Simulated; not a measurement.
# YPd2Pb, a composed functional: a self-consistent calculation at fixed positions

Program: an electronic-structure code (development build), plane waves with its own PAW datasets. The cell is a crystal's, with a point defect. It was generated, and needn't be a real material.

## Input

Lengths are in Å, energies in eV and positions fractional. Keys for the starting density, mixing and convergence are left out.

```yaml
crystal:
  lattice:
    - [-0.023439, 3.384223, 3.482486]
    - [3.391038, 0.053183, 3.405865]
    - [3.411868, 3.328431, 0.032353]
  atoms:
    - { symbol: "Y", position: [0.013306, 0.011187, 0.975175] }
    - { symbol: Pd, position: [0.244004, 0.248066, 0.250131], spin: 1.0 }
    - { symbol: Pd, position: [0.759993, 0.748556, 0.749303], spin: -1.0 }
    - { symbol: Pb, position: [0.476552, 0.481727, 0.496882] }
kpoints:
  mp_grid: { grid: [3, 3, 3], shift: [0, 0, 0] }
magnetization:
  spin_polarized: true
scf:
  occupations: { method: fermi_dirac, width: 0.0117 }
hamiltonian:
  pseudopotentials: { kind: paw }
  xc: { preset: r2scan0, exx: 0.3 }
basis:
  ecutwfc: 500
```

## Result

The hybrid ran on the mesh above. Its free energy and density were then corrected to a 5×5×5 mesh, by adding the change that an r2SCAN run showed between the two meshes.

- Free energy: -29749.3170 eV per cell, -7437.3292 eV per atom (its zero depends on the PAW datasets)
- Valence electrons: 61
- k-points at the start of the run: 14
- Spin: collinear
- Total spin moment of the cell: about 0.1 μB

Electrons near each atom are the smooth valence density's integral over a sphere (radii in Å: Y 1.40, Pd 1.40, Pb 1.40). The spheres may overlap, only waves up to 11 Å⁻¹ are summed, and the values aren't ionic charges. The spin moments are the program's own, from other spheres that don't overlap.

| Atom | Electrons | Spin moment, μB |
|---|---|---|
| Y 1 | 8.85 | 0.03 |
| Pd 2 | 17.43 | 0.03 |
| Pd 3 | 17.43 | 0.03 |
| Pb 4 | 12.20 | 0.02 |

Long-wave Fourier components of the smooth valence density, as the integral over the cell of the density times exp(-iG·r), in electrons:

| h k l | d, Å | Re | Im |
|---|---|---|---|
| 1 0 0 | 3.974 | -1.26 | -1.99 |
| 1 1 1 | 3.938 | -3.75 | -2.62 |
| 0 0 1 | 3.886 | -2.89 | 0.86 |
| 0 1 0 | 3.856 | -2.64 | -1.54 |
| 1 1 0 | 3.426 | -11.6 | 1.35 |
| 0 1 1 | 3.413 | -11.4 | 1.35 |
| 1 0 1 | 3.328 | -11.3 | 2.09 |
| 1 0 -1 | 2.434 | 28.8 | -0.48 |
| 2 1 1 | 2.427 | 28.2 | 1.81 |
| 1 2 1 | 2.403 | 28.0 | 2.11 |
| 1 -1 0 | 2.383 | 28.2 | -0.31 |
| 1 1 2 | 2.382 | 27.8 | 2.27 |
| 0 1 -1 | 2.350 | 27.6 | -0.15 |
| 2 1 0 | 2.086 | -2.82 | -2.53 |

This state isn't known to be the ground state. The atoms' spin moments are those before the correction to the finer mesh.
